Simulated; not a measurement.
# NBrSr2, r2SCAN: a self-consistent calculation at fixed positions

Program: an electronic-structure code (development build), plane waves with its own PAW datasets. The cell is a known structure type with other elements put in, at an estimated volume. It was generated, and needn't be a real material.

## Input

Lengths are in Å, energies in eV and positions fractional. Keys for the starting density, mixing and convergence are left out.

```yaml
crystal:
  lattice:
    - [1.962376, 3.398929, 0.0]
    - [-1.962376, 3.398929, 0.0]
    - [0.0, -2.265952, 7.030662]
  atoms:
    - { symbol: "N", position: [0.5, 0.5, 0.5] }
    - { symbol: Br, position: [0.0, 0.0, 0.0] }
    - { symbol: Sr, position: [0.2308, 0.2308, 0.6924] }
    - { symbol: Sr, position: [0.7692, 0.7692, 0.3076] }
kpoints:
  mp_grid: { grid: [5, 5, 3], shift: [0.5, 0.5, 0.5] }
magnetization:
  spin_polarized: false
scf:
  occupations: { method: gaussian, width: 0.0181 }
  lower_state_search: "off"
hamiltonian:
  pseudopotentials: { kind: paw }
  xc: r2scan
basis:
  ecutwfc: 500
```

## Result

- Free energy: -10293.8966 eV per cell, -2573.4741 eV per atom (its zero depends on the PAW datasets)
- Energy extrapolated to zero smearing: -10293.8966 eV per cell
- Valence electrons: 32
- k-points at the start of the run: 24
- Spin: not polarised

Electrons near each atom are the smooth valence density's integral over a sphere (radii in Å: N 1.02, Br 1.40, Sr 1.40). The spheres may overlap, only waves up to 11 Å⁻¹ are summed, and the values aren't ionic charges.

| Atom | Electrons |
|---|---|
| N 1 | 4.70 |
| Br 2 | 6.21 |
| Sr 3 | 8.12 |
| Sr 4 | 8.12 |

Long-wave Fourier components of the smooth valence density, as its integral over the cell times exp(-iG·r), in electrons:

| h k l | d, Å | Re | Im |
|---|---|---|---|
| 0 0 1 | 7.031 | -4.95 | 0.00 |
| 0 0 2 | 3.515 | -0.46 | 0.00 |
| 1 0 0 | 3.356 | 0.78 | 0.00 |
| 0 1 0 | 3.356 | 0.78 | 0.00 |
| 1 1 -1 | 3.356 | 0.78 | 0.00 |
| 1 0 -1 | 3.235 | -2.73 | 0.00 |
| 0 1 -1 | 3.235 | -2.73 | 0.00 |
| 1 1 0 | 3.235 | -2.73 | 0.00 |
| 1 0 1 | 2.857 | 13.9 | 0.00 |
| 0 1 1 | 2.857 | 13.9 | 0.00 |
| 1 1 -2 | 2.857 | 13.9 | 0.00 |
| 1 0 -2 | 2.647 | 3.59 | 0.00 |
| 0 1 -2 | 2.647 | 3.59 | 0.00 |
| 1 1 1 | 2.647 | 3.59 | 0.00 |

This state isn't known to be the ground state.
